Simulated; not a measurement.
# Hg2N4O8, r2SCAN: a self-consistent calculation at fixed positions

Program: an electronic-structure code (development build), plane waves with its own PAW datasets. The cell is a known structure type with other elements put in, at an estimated volume. It was generated, and needn't be a real material.

## Input

Lengths are in Å, energies in eV and positions fractional. Keys for the starting density, mixing and convergence are left out.

```yaml
crystal:
  lattice:
    - [0.0, 4.177947, 4.177947]
    - [4.177947, 0.0, 4.177947]
    - [4.177947, 4.177947, 0.0]
  atoms:
    - { symbol: Hg, position: [0.375, 0.375, 0.375] }
    - { symbol: Hg, position: [0.625, 0.625, 0.625] }
    - { symbol: "N", position: [0.0, 0.0, 0.0] }
    - { symbol: "N", position: [0.5, 0.0, 0.0] }
    - { symbol: "N", position: [0.0, 0.0, 0.5] }
    - { symbol: "N", position: [0.0, 0.5, 0.0] }
    - { symbol: O, position: [0.22968, 0.22968, 0.22968] }
    - { symbol: O, position: [0.18904, 0.77032, 0.77032] }
    - { symbol: O, position: [0.22968, 0.22968, 0.81096] }
    - { symbol: O, position: [0.77032, 0.18904, 0.77032] }
    - { symbol: O, position: [0.81096, 0.22968, 0.22968] }
    - { symbol: O, position: [0.77032, 0.77032, 0.77032] }
    - { symbol: O, position: [0.22968, 0.81096, 0.22968] }
    - { symbol: O, position: [0.77032, 0.77032, 0.18904] }
kpoints:
  mp_grid: { grid: [4, 4, 4], shift: [0.0, 0.0, 0.0] }
magnetization:
  spin_polarized: false
scf:
  occupations: { method: fermi_dirac }
  lower_state_search: "off"
hamiltonian:
  pseudopotentials: { kind: paw }
  xc: r2scan
basis:
  ecutwfc: 500
```

## Result

- Free energy: -33698.9782 eV per cell, -2407.0699 eV per atom (its zero depends on the PAW datasets)
- Energy extrapolated to zero smearing: -33698.9470 eV per cell
- Valence electrons: 108
- k-points at the start of the run: 8
- Spin: not polarised

Electrons near each atom are the smooth valence density's integral over a sphere (radii in Å: Hg 1.40, N 1.02, O 0.95). The spheres may overlap, only waves up to 11 Å⁻¹ are summed, and the values aren't ionic charges.

| Atom | Electrons |
|---|---|
| Hg 1 | 18.79 |
| Hg 2 | 18.79 |
| N 3 | 4.16 |
| N 4 | 4.16 |
| N 5 | 4.16 |
| N 6 | 4.16 |
| O 7 | 5.46 |
| O 8 | 5.46 |
| O 9 | 5.46 |
| O 10 | 5.46 |
| O 11 | 5.46 |
| O 12 | 5.46 |
| O 13 | 5.46 |
| O 14 | 5.46 |

Long-wave Fourier components of the smooth valence density, as its integral over the cell times exp(-iG·r), in electrons:

| h k l | d, Å | Re | Im |
|---|---|---|---|
| 0 0 1 | 4.824 | -6.91 | 0.00 |
| 0 1 0 | 4.824 | -6.91 | 0.00 |
| 1 0 0 | 4.824 | -6.91 | 0.00 |
| 1 1 1 | 4.824 | 6.91 | 0.00 |
| 0 1 -1 | 2.954 | 26.8 | 0.00 |
| 1 0 -1 | 2.954 | 26.8 | 0.00 |
| 1 1 2 | 2.954 | -26.8 | 0.00 |
| 1 2 1 | 2.954 | -26.8 | 0.00 |
| 1 -1 0 | 2.954 | 26.8 | 0.00 |
| 2 1 1 | 2.954 | -26.8 | 0.00 |
| 2 2 1 | 2.519 | 18.0 | 0.00 |
| 0 1 2 | 2.519 | 18.0 | 0.00 |
| 0 2 1 | 2.519 | 18.0 | 0.00 |
| 1 0 2 | 2.519 | 18.0 | 0.00 |

This state isn't known to be the ground state.
